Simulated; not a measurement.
# Cd2Pd4, PBE: a self-consistent calculation at fixed positions

Program: an electronic-structure code (development build), plane waves with its own PAW datasets. The cell is a known structure type with other elements put in, then strained and with its atoms displaced. It was generated, and needn't be a real material.

## Input

Lengths are in Å, energies in eV and positions fractional. Keys for the starting density, mixing and convergence are left out.

```yaml
crystal:
  lattice:
    - [3.251555, -0.000666, -0.003211]
    - [-1.626354, 2.990226, 0.073705]
    - [-0.010352, 0.268412, 11.183301]
  atoms:
    - { symbol: Cd, position: [0.358326, 0.666537, 0.993973] }
    - { symbol: Cd, position: [0.65428, 0.325719, 0.491547] }
    - { symbol: Pd, position: [0.34886, 0.708832, 0.376621] }
    - { symbol: Pd, position: [0.624578, 0.268529, 0.868997] }
    - { symbol: Pd, position: [0.973384, 0.985546, 0.627242] }
    - { symbol: Pd, position: [0.030302, 0.019788, 0.119189] }
kpoints:
  mp_grid: { grid: [6, 6, 2], shift: [0.5, 0.5, 0.0] }
magnetization:
  spin_polarized: false
scf:
  occupations: { method: fermi_dirac, width: 0.0453 }
  lower_state_search: "off"
hamiltonian:
  pseudopotentials: { kind: paw }
  xc: pbe
basis:
  ecutwfc: 420
```

## Result

- Free energy: -44394.1754 eV per cell, -7399.0292 eV per atom (its zero depends on the PAW datasets)
- Energy extrapolated to zero smearing: -44394.1677 eV per cell
- Valence electrons: 112
- k-points at the start of the run: 36
- Spin: not polarised

Electrons near each atom are the smooth valence density's integral over a sphere (radii in Å: Cd 1.40, Pd 1.40). The spheres may overlap, only waves up to 11 Å⁻¹ are summed, and the values aren't ionic charges.

| Atom | Electrons |
|---|---|
| Cd 1 | 19.71 |
| Cd 2 | 19.69 |
| Pd 3 | 17.59 |
| Pd 4 | 17.50 |
| Pd 5 | 17.34 |
| Pd 6 | 17.45 |

Long-wave Fourier components of the smooth valence density, as its integral over the cell times exp(-iG·r), in electrons:

| h k l | d, Å | Re | Im |
|---|---|---|---|
| 0 0 1 | 11.174 | 0.03 | 0.92 |
| 0 0 2 | 5.587 | 34.9 | 3.19 |
| 0 0 3 | 3.724 | 0.28 | -3.51 |
| 0 1 0 | 2.987 | 5.93 | -1.03 |
| 0 1 1 | 2.921 | 14.3 | 7.32 |
| 1 -1 0 | 2.856 | -2.53 | 0.66 |
| 1 0 0 | 2.856 | -7.95 | -0.87 |
| 0 1 -1 | 2.852 | -12.0 | 4.12 |
| 0 0 4 | 2.793 | -18.6 | 2.44 |
| 1 -1 -1 | 2.784 | -7.80 | 9.60 |
| 1 0 1 | 2.781 | -14.8 | -12.3 |
| 1 0 -1 | 2.753 | 12.3 | -10.7 |
| 1 -1 1 | 2.751 | 12.2 | 10.4 |
| 0 1 2 | 2.689 | -11.0 | -25.5 |

This state isn't known to be the ground state.
